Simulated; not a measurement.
# Be4Rh4, r2SCAN: a self-consistent calculation at fixed positions

Program: an electronic-structure code (development build), plane waves with its own PAW datasets. The cell is a known structure type with other elements put in, at an estimated volume. It was generated, and needn't be a real material.

## Input

Lengths are in Å, energies in eV and positions fractional. Keys for the starting density, mixing and convergence are left out.

```yaml
crystal:
  lattice:
    - [5.87064, 0.0, 0.0]
    - [0.0, 3.904905, 0.0]
    - [0.0, 0.0, 4.763808]
  atoms:
    - { symbol: Be, position: [0.18, 0.25, 0.12] }
    - { symbol: Be, position: [0.32, 0.75, 0.62] }
    - { symbol: Be, position: [0.68, 0.25, 0.38] }
    - { symbol: Be, position: [0.82, 0.75, 0.88] }
    - { symbol: Rh, position: [0.032, 0.25, 0.61] }
    - { symbol: Rh, position: [0.468, 0.75, 0.11] }
    - { symbol: Rh, position: [0.532, 0.25, 0.89] }
    - { symbol: Rh, position: [0.968, 0.75, 0.39] }
kpoints:
  mp_grid: { grid: [3, 5, 4], shift: [0.5, 0.5, 0.0] }
magnetization:
  spin_polarized: false
scf:
  occupations: { method: methfessel_paxton, width: 0.0177 }
  lower_state_search: "off"
hamiltonian:
  pseudopotentials: { kind: paw }
  xc: r2scan
basis:
  ecutwfc: 500
```

## Result

- Free energy: -26031.1609 eV per cell, -3253.8951 eV per atom (its zero depends on the PAW datasets)
- Energy extrapolated to zero smearing: -26031.1608 eV per cell
- Valence electrons: 76
- k-points at the start of the run: 18
- Spin: not polarised

Electrons near each atom are the smooth valence density's integral over a sphere (radii in Å: Be 1.31, Rh 1.40). The spheres may overlap, only waves up to 11 Å⁻¹ are summed, and the values aren't ionic charges.

| Atom | Electrons |
|---|---|
| Be 1 | 1.77 |
| Be 2 | 1.77 |
| Be 3 | 1.77 |
| Be 4 | 1.77 |
| Rh 5 | 16.71 |
| Rh 6 | 16.71 |
| Rh 7 | 16.71 |
| Rh 8 | 16.71 |

Long-wave Fourier components of the smooth valence density, as the integral over the cell of the density times exp(-iG·r), in electrons:

| h k l | d, Å | Re | Im |
|---|---|---|---|
| 1 0 1 | 3.699 | -36.5 | 0.00 |
| 1 0 -1 | 3.699 | -36.5 | 0.00 |
| 0 1 1 | 3.020 | 26.0 | 0.00 |
| 0 1 -1 | 3.020 | -26.0 | 0.00 |
| 2 0 0 | 2.935 | 37.3 | 0.00 |
| 1 1 1 | 2.686 | 5.03 | 0.00 |
| 1 1 -1 | 2.686 | 5.03 | 0.00 |
| 1 -1 1 | 2.686 | -5.03 | 0.00 |
| 1 -1 -1 | 2.686 | -5.03 | 0.00 |
| 2 0 1 | 2.499 | 8.25 | 0.00 |
| 2 0 -1 | 2.499 | -8.25 | 0.00 |
| 0 0 2 | 2.382 | 6.67 | 0.00 |
| 2 1 0 | 2.346 | -13.2 | 0.00 |
| 2 -1 0 | 2.346 | 13.2 | 0.00 |

This state isn't known to be the ground state.
